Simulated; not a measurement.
# ErIr3B2, PBE: a self-consistent calculation at fixed positions

Program: an electronic-structure code (development build), plane waves with its own PAW datasets. The cell is a known structure type with other elements put in, then strained and with its atoms displaced. It was generated, and needn't be a real material.

## Input

Lengths are in Å, energies in eV and positions fractional. Keys for the starting density, mixing and convergence are left out.

```yaml
crystal:
  lattice:
    - [2.785329, 4.808295, -4.0e-05]
    - [2.785262, -4.808256, -1.7e-05]
    - [0.019704, 8.0e-06, -3.219791]
  atoms:
    - { symbol: Er, position: [0.04146, 0.02072, 0.02631], spin: 3.0 }
    - { symbol: Ir, position: [0.545648, 0.503588, 0.520834], spin: 1.0 }
    - { symbol: Ir, position: [0.461812, 0.987614, 0.51453], spin: 1.0 }
    - { symbol: Ir, position: [0.017041, 0.477381, 0.48421], spin: 1.0 }
    - { symbol: B, position: [0.356526, 0.655532, 0.985574] }
    - { symbol: B, position: [0.693085, 0.345841, 0.966704] }
kpoints:
  mp_grid: { grid: [4, 4, 6], shift: [0.5, 0.5, 0.5] }
magnetization:
  spin_polarized: true
scf:
  occupations: { method: fermi_dirac }
hamiltonian:
  pseudopotentials: { kind: paw }
  xc: pbe
basis:
  ecutwfc: 420
```

## Result

- Free energy: -48208.0542 eV per cell, -8034.6757 eV per atom (its zero depends on the PAW datasets)
- Energy extrapolated to zero smearing: -48207.9778 eV per cell
- Valence electrons: 79
- k-points at the start of the run: 48
- Spin: collinear
- Total spin moment of the cell: about 2.7 μB

Electrons near each atom are the smooth valence density's integral over a sphere (radii in Å: Er 1.40, Ir 1.40, B 1.15). The spheres may overlap, only waves up to 11 Å⁻¹ are summed, and the values aren't ionic charges. The spin moments are the program's own, from other spheres that don't overlap.

| Atom | Electrons | Spin moment, μB |
|---|---|---|
| Er 1 | 19.95 | 2.64 |
| Ir 2 | 16.24 | 0.01 |
| Ir 3 | 16.11 | 0.02 |
| Ir 4 | 16.16 | 0.02 |
| B 5 | 2.90 | 0.00 |
| B 6 | 3.06 | 0.00 |

Long-wave Fourier components of the smooth valence density, as its integral over the cell times exp(-iG·r), in electrons:

| h k l | d, Å | Re | Im |
|---|---|---|---|
| 1 0 0 | 4.820 | 2.71 | -5.22 |
| 0 1 0 | 4.820 | 2.06 | -2.93 |
| 1 -1 0 | 4.808 | 2.61 | -4.50 |
| 0 0 1 | 3.220 | -13.8 | -0.68 |
| 1 1 0 | 2.785 | 5.66 | -11.7 |
| 2 -1 0 | 2.778 | 6.75 | 5.69 |
| 1 -2 0 | 2.778 | 6.23 | -2.36 |
| 1 0 1 | 2.684 | 18.9 | -7.76 |
| 0 1 1 | 2.684 | 20.1 | -3.21 |
| 1 -1 1 | 2.675 | 21.2 | -1.18 |
| 1 -1 -1 | 2.675 | 20.3 | 1.18 |
| 1 0 -1 | 2.671 | 20.7 | 2.41 |
| 0 1 -1 | 2.671 | 20.8 | 0.56 |
| 2 0 0 | 2.410 | 30.4 | -8.09 |

This state isn't known to be the ground state. An open f shell has many self-consistent states, and a run often ends in a higher one.
